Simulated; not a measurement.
# Mo4Hg4, a composed functional: a self-consistent calculation at fixed positions

Program: an electronic-structure code (development build), plane waves with its own PAW datasets. The cell is a known structure type with other elements put in, then strained and with its atoms displaced. It was generated, and needn't be a real material.

## Input

Lengths are in Å, energies in eV and positions fractional. Keys for the starting density, mixing and convergence are left out.

```yaml
crystal:
  lattice:
    - [6.618775, 0.001702, -0.001409]
    - [0.001571, 6.114852, -0.00673]
    - [-0.00079, -0.004086, 3.710989]
  atoms:
    - { symbol: Mo, position: [0.193289, 0.007221, 0.25722] }
    - { symbol: Mo, position: [0.80938, 0.987159, 0.74847] }
    - { symbol: Mo, position: [0.689495, 0.482926, 0.747869] }
    - { symbol: Mo, position: [0.310909, 0.51412, 0.255738] }
    - { symbol: Hg, position: [0.581918, 0.203171, 0.239347] }
    - { symbol: Hg, position: [0.420674, 0.799857, 0.743619] }
    - { symbol: Hg, position: [0.075564, 0.299813, 0.754125] }
    - { symbol: Hg, position: [0.919552, 0.696466, 0.222915] }
kpoints:
  mp_grid: { grid: [3, 3, 5], shift: [0.0, 0.5, 0.0] }
magnetization:
  spin_polarized: false
scf:
  occupations: { method: cold, width: 0.2226 }
  lower_state_search: "off"
hamiltonian:
  pseudopotentials: { kind: paw }
  xc: { exchange: { rpbe: 0.57, rpw86: 0.43 }, correlation: pbe }
basis:
  ecutwfc: 420
```

## Result

- Free energy: -75325.8704 eV per cell, -9415.7338 eV per atom (its zero depends on the PAW datasets)
- Energy extrapolated to zero smearing: -75325.8567 eV per cell
- Valence electrons: 136
- k-points at the start of the run: 23
- Spin: not polarised

Electrons near each atom are the smooth valence density's integral over a sphere (radii in Å: Mo 1.40, Hg 1.40). The spheres may overlap, only waves up to 11 Å⁻¹ are summed, and the values aren't ionic charges.

| Atom | Electrons |
|---|---|
| Mo 1 | 12.61 |
| Mo 2 | 12.63 |
| Mo 3 | 12.66 |
| Mo 4 | 12.62 |
| Hg 5 | 18.99 |
| Hg 6 | 18.98 |
| Hg 7 | 18.95 |
| Hg 8 | 18.96 |

Long-wave Fourier components of the smooth valence density, as its integral over the cell times exp(-iG·r), in electrons:

| h k l | d, Å | Re | Im |
|---|---|---|---|
| 1 0 0 | 6.619 | -0.10 | 0.68 |
| 0 1 0 | 6.115 | -0.64 | -0.03 |
| 1 1 0 | 4.493 | -0.75 | -0.61 |
| 1 -1 0 | 4.490 | -3.19 | -0.30 |
| 0 0 1 | 3.711 | 2.25 | 0.25 |
| 2 0 0 | 3.309 | 4.40 | 0.47 |
| 1 0 -1 | 3.237 | 7.67 | 1.70 |
| 1 0 1 | 3.236 | -3.75 | 2.48 |
| 0 1 -1 | 3.176 | -1.07 | -0.04 |
| 0 1 1 | 3.169 | -0.51 | 0.89 |
| 0 2 0 | 3.057 | -10.2 | 0.76 |
| 2 1 0 | 2.911 | -41.1 | -0.53 |
| 2 -1 0 | 2.910 | 39.4 | 0.35 |
| 1 1 -1 | 2.864 | -40.6 | 2.60 |

This state isn't known to be the ground state.
